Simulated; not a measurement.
# PCOH, r2SCAN: a self-consistent calculation at fixed positions

Program: an electronic-structure code (development build), plane waves with its own PAW datasets. The system is an isolated atom, molecule or cluster in a periodic box.

## Input

Lengths are in Å, energies in eV and positions fractional. Keys for the starting density, mixing and convergence are left out.

```yaml
crystal:
  lattice:
    - [11.384385, 0.0, 0.0]
    - [0.0, 9.831246, 0.0]
    - [0.0, 0.0, 12.581891]
  atoms:
    - { symbol: P, position: [0.429044655, 0.496825071, 0.388209512] }
    - { symbol: C, position: [0.459532764, 0.501591872, 0.497977394] }
    - { symbol: O, position: [0.487155581, 0.501330803, 0.609588978] }
    - { symbol: H, position: [0.570955345, 0.503174929, 0.611790488] }
kpoints:
  mp_grid: { grid: [1, 1, 1], shift: [0.0, 0.0, 0.0] }
magnetization:
  spin_polarized: false
scf:
  occupations: { method: fixed }
  lower_state_search: "off"
hamiltonian:
  pseudopotentials: { kind: paw }
  xc: r2scan
basis:
  ecutwfc: 500
```

## Result

- Free energy: -1591.1698 eV per cell, -397.7924 eV per atom (its zero depends on the PAW datasets)
- Valence electrons: 16
- k-points at the start of the run: 1
- Spin: not polarised

Electrons near each atom are the smooth valence density's integral over a sphere (radii in Å: P 1.39, C 1.06, O 0.95, H 0.66). The spheres may overlap, only waves up to 11 Å⁻¹ are summed, and the values aren't ionic charges.

| Atom | Electrons |
|---|---|
| P 1 | 5.33 |
| C 2 | 4.41 |
| O 3 | 5.91 |
| H 4 | 1.08 |

Long-wave Fourier components of the smooth valence density, as its integral over the cell times exp(-iG·r), in electrons:

| h k l | d, Å | Re | Im |
|---|---|---|---|
| 0 0 1 | 12.582 | -12.7 | 1.25 |
| 1 0 0 | 11.384 | -14.7 | -3.19 |
| 0 1 0 | 9.831 | -15.0 | 0.01 |
| 1 0 1 | 8.442 | 10.6 | 0.95 |
| 1 0 -1 | 8.442 | 12.8 | 4.12 |
| 0 1 1 | 7.747 | 11.9 | -1.40 |
| 0 1 -1 | 7.747 | 12.1 | 1.36 |
| 1 1 0 | 7.441 | 13.8 | 2.91 |
| 1 -1 0 | 7.441 | 13.8 | 2.96 |
| 1 1 1 | 6.405 | -9.97 | -0.62 |
| 1 1 -1 | 6.405 | -12.1 | -4.02 |
| 1 -1 1 | 6.405 | -10.2 | -0.71 |
| 1 -1 -1 | 6.405 | -11.9 | -4.03 |
| 0 0 2 | 6.291 | 5.39 | -2.25 |

This state isn't known to be the ground state.
